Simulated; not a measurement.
# S8Na4Ta4, r2SCAN: a self-consistent calculation at fixed positions

Program: an electronic-structure code (development build), plane waves with its own PAW datasets. The cell is a known structure type with other elements put in, at an estimated volume. It was generated, and needn't be a real material.

## Input

Lengths are in Å, energies in eV and positions fractional. Keys for the starting density, mixing and convergence are left out.

```yaml
crystal:
  lattice:
    - [4.109854, 0.0, 4.101817]
    - [0.0, 11.188973, 0.0]
    - [-3.692004, 0.0, 4.101817]
  atoms:
    - { symbol: S, position: [0.5922, 0.1242, 0.2247] }
    - { symbol: S, position: [0.4078, 0.6242, 0.2753] }
    - { symbol: S, position: [0.4078, 0.8758, 0.7753] }
    - { symbol: S, position: [0.5922, 0.3758, 0.7247] }
    - { symbol: Na, position: [0.5095, 0.1246, 0.7313] }
    - { symbol: Na, position: [0.4905, 0.6246, 0.7687] }
    - { symbol: Na, position: [0.4905, 0.8754, 0.2687] }
    - { symbol: Na, position: [0.5095, 0.3754, 0.2313] }
    - { symbol: S, position: [0.0232, 0.1607, 0.6303] }
    - { symbol: S, position: [0.9768, 0.6607, 0.8697] }
    - { symbol: S, position: [0.9768, 0.8393, 0.3697] }
    - { symbol: S, position: [0.0232, 0.3393, 0.1303] }
    - { symbol: Ta, position: [0.9606, 0.1416, 0.2221] }
    - { symbol: Ta, position: [0.0394, 0.6416, 0.2779] }
    - { symbol: Ta, position: [0.0394, 0.8584, 0.7779] }
    - { symbol: Ta, position: [0.9606, 0.3584, 0.7221] }
kpoints:
  mp_grid: { grid: [3, 2, 3], shift: [0.5, 0.5, 0.0] }
magnetization:
  spin_polarized: false
scf:
  occupations: { method: fermi_dirac }
  lower_state_search: "off"
hamiltonian:
  pseudopotentials: { kind: paw }
  xc: r2scan
basis:
  ecutwfc: 500
```

## Result

- Free energy: -52987.1508 eV per cell, -3311.6969 eV per atom (its zero depends on the PAW datasets)
- Energy extrapolated to zero smearing: -52986.9591 eV per cell
- Valence electrons: 136
- k-points at the start of the run: 5
- Spin: not polarised

Electrons near each atom are the smooth valence density's integral over a sphere (radii in Å: S 1.32, Na 1.40, Ta 1.40). The spheres may overlap, only waves up to 11 Å⁻¹ are summed, and the values aren't ionic charges.

| Atom | Electrons |
|---|---|
| S 1 | 5.58 |
| S 2 | 5.58 |
| S 3 | 5.58 |
| S 4 | 5.58 |
| Na 5 | 8.27 |
| Na 6 | 8.27 |
| Na 7 | 8.27 |
| Na 8 | 8.27 |
| S 9 | 5.62 |
| S 10 | 5.62 |
| S 11 | 5.62 |
| S 12 | 5.62 |
| Ta 13 | 11.45 |
| Ta 14 | 11.45 |
| Ta 15 | 11.45 |
| Ta 16 | 11.45 |

Long-wave Fourier components of the smooth valence density, as its integral over the cell times exp(-iG·r), in electrons:

| h k l | d, Å | Re | Im |
|---|---|---|---|
| 1 0 0 | 5.799 | 11.5 | 0.00 |
| 0 2 0 | 5.595 | -16.5 | 0.00 |
| 1 1 0 | 5.149 | 14.1 | 0.00 |
| 1 -1 0 | 5.149 | -14.1 | 0.00 |
| 0 1 1 | 4.944 | -2.73 | 0.00 |
| 0 1 -1 | 4.944 | -2.73 | 0.00 |
| 1 2 0 | 4.026 | -13.8 | 0.00 |
| 1 -2 0 | 4.026 | -13.8 | 0.00 |
| 0 2 1 | 3.926 | -8.40 | 0.00 |
| 0 2 -1 | 3.926 | 8.40 | 0.00 |
| 1 1 1 | 3.851 | 9.88 | 0.00 |
| 1 -1 1 | 3.851 | 9.88 | 0.00 |
| 1 1 -1 | 3.679 | -10.7 | 0.00 |
| 1 -1 -1 | 3.679 | -10.7 | 0.00 |

This state isn't known to be the ground state.
